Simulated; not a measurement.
# KYS2, PBE: a self-consistent calculation at fixed positions

Program: an electronic-structure code (development build), plane waves with its own PAW datasets. The cell is a known structure type with other elements put in, at an estimated volume. It was generated, and needn't be a real material.

## Input

Lengths are in Å, energies in eV and positions fractional. Keys for the starting density, mixing and convergence are left out.

```yaml
crystal:
  lattice:
    - [2.029042, 3.514404, 0.0]
    - [-2.029042, 3.514404, 0.0]
    - [-2.029042, 1.171465, 7.468288]
  atoms:
    - { symbol: K, position: [0.5, 0.0, 0.5] }
    - { symbol: "Y", position: [0.0, 0.0, 0.0] }
    - { symbol: S, position: [0.2653, 0.4694, 0.7959] }
    - { symbol: S, position: [0.7347, 0.5306, 0.2041] }
kpoints:
  mp_grid: { grid: [5, 5, 3], shift: [0.0, 0.0, 0.5] }
magnetization:
  spin_polarized: false
scf:
  occupations: { method: fermi_dirac }
  lower_state_search: "off"
hamiltonian:
  pseudopotentials: { kind: paw }
  xc: pbe
basis:
  ecutwfc: 420
```

## Result

- Free energy: -7198.2288 eV per cell, -1799.5572 eV per atom (its zero depends on the PAW datasets)
- Energy extrapolated to zero smearing: -7198.2288 eV per cell
- Valence electrons: 32
- k-points at the start of the run: 24
- Spin: not polarised

Electrons near each atom are the smooth valence density's integral over a sphere (radii in Å: K 1.40, Y 1.40, S 1.32). The spheres may overlap, only waves up to 11 Å⁻¹ are summed, and the values aren't ionic charges.

| Atom | Electrons |
|---|---|
| K 1 | 7.85 |
| Y 2 | 8.77 |
| S 3 | 5.37 |
| S 4 | 5.37 |

Long-wave Fourier components of the smooth valence density, as its integral over the cell times exp(-iG·r), in electrons:

| h k l | d, Å | Re | Im |
|---|---|---|---|
| 0 0 1 | 7.468 | 4.54 | 0.00 |
| 0 0 2 | 3.734 | 6.23 | 0.00 |
| 0 1 1 | 3.472 | -0.34 | 0.00 |
| 1 0 0 | 3.472 | -0.34 | 0.00 |
| 1 1 0 | 3.472 | -0.34 | 0.00 |
| 1 1 1 | 3.353 | 5.09 | 0.00 |
| 0 1 0 | 3.353 | 5.09 | 0.00 |
| 1 0 -1 | 3.353 | 5.09 | 0.00 |
| 0 1 2 | 2.977 | 15.1 | 0.00 |
| 1 0 1 | 2.977 | 15.1 | 0.00 |
| 1 1 -1 | 2.977 | 15.1 | 0.00 |
| 0 1 -1 | 2.765 | -2.06 | 0.00 |
| 1 1 2 | 2.765 | -2.06 | 0.00 |
| 1 0 -2 | 2.765 | -2.06 | 0.00 |

This state isn't known to be the ground state.
